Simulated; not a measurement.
# La2Al8Nb2, LDA with spin-orbit coupling: a self-consistent calculation at fixed positions

Program: an electronic-structure code (development build), plane waves with its own PAW datasets. The cell is a known structure type with other elements put in, at an estimated volume. It was generated, and needn't be a real material.

## Input

Lengths are in Å, energies in eV and positions fractional. Keys for the starting density, mixing and convergence are left out.

```yaml
crystal:
  lattice:
    - [7.825823, 0.0, 0.0]
    - [0.0, 4.148164, 0.0]
    - [0.0, 0.0, 7.136833]
  atoms:
    - { symbol: La, position: [0.25, 0.0, 0.388] }
    - { symbol: La, position: [0.75, 0.0, 0.612] }
    - { symbol: Al, position: [0.0, 0.0, 0.0] }
    - { symbol: Al, position: [0.5, 0.0, 0.0] }
    - { symbol: Al, position: [0.25, 0.5, 0.022] }
    - { symbol: Al, position: [0.75, 0.5, 0.978] }
    - { symbol: Nb, position: [0.25, 0.0, 0.813] }
    - { symbol: Nb, position: [0.75, 0.0, 0.187] }
    - { symbol: Al, position: [0.061, 0.5, 0.708] }
    - { symbol: Al, position: [0.439, 0.5, 0.708] }
    - { symbol: Al, position: [0.561, 0.5, 0.292] }
    - { symbol: Al, position: [0.939, 0.5, 0.292] }
kpoints:
  mp_grid: { grid: [3, 4, 3], shift: [0.0, 0.0, 0.0] }
magnetization:
  noncollinear: true
  spin_orbit: true
scf:
  occupations: { method: fermi_dirac }
hamiltonian:
  pseudopotentials: { kind: paw_fr }
  xc: lda
basis:
  ecutwfc: 420
```

## Result

- Free energy: -25153.6742 eV per cell, -2096.1395 eV per atom (its zero depends on the PAW datasets)
- Energy extrapolated to zero smearing: -25153.5280 eV per cell
- Valence electrons: 72
- k-points at the start of the run: 12
- Spin: spinor wavefunctions, with every site's spin moment under 0.01 μB

Electrons near each atom are the smooth valence density's integral over a sphere (radii in Å: La 1.40, Al 1.40, Nb 1.40). The spheres may overlap, only waves up to 11 Å⁻¹ are summed, and the values aren't ionic charges.

| Atom | Electrons |
|---|---|
| La 1 | 8.27 |
| La 2 | 8.27 |
| Al 3 | 2.58 |
| Al 4 | 2.58 |
| Al 5 | 2.38 |
| Al 6 | 2.38 |
| Nb 7 | 11.97 |
| Nb 8 | 11.97 |
| Al 9 | 2.21 |
| Al 10 | 2.21 |
| Al 11 | 2.21 |
| Al 12 | 2.21 |

Long-wave Fourier components of the smooth valence density, as its integral over the cell times exp(-iG·r), in electrons:

| h k l | d, Å | Re | Im |
|---|---|---|---|
| 0 0 1 | 7.137 | 1.98 | 0.00 |
| 1 0 1 | 5.273 | 11.5 | 0.00 |
| 1 0 -1 | 5.273 | -11.5 | 0.00 |
| 0 1 0 | 4.148 | 25.7 | 0.00 |
| 2 0 0 | 3.913 | -26.0 | 0.00 |
| 0 1 1 | 3.586 | -0.47 | 0.00 |
| 0 1 -1 | 3.586 | -0.47 | 0.00 |
| 0 0 2 | 3.568 | -9.42 | 0.00 |
| 2 0 1 | 3.431 | 0.67 | 0.00 |
| 2 0 -1 | 3.431 | 0.67 | 0.00 |
| 1 1 1 | 3.260 | 7.14 | 0.00 |
| 1 1 -1 | 3.260 | -7.14 | 0.00 |
| 1 -1 1 | 3.260 | 7.14 | 0.00 |
| 1 -1 -1 | 3.260 | -7.14 | 0.00 |

This state isn't known to be the ground state.
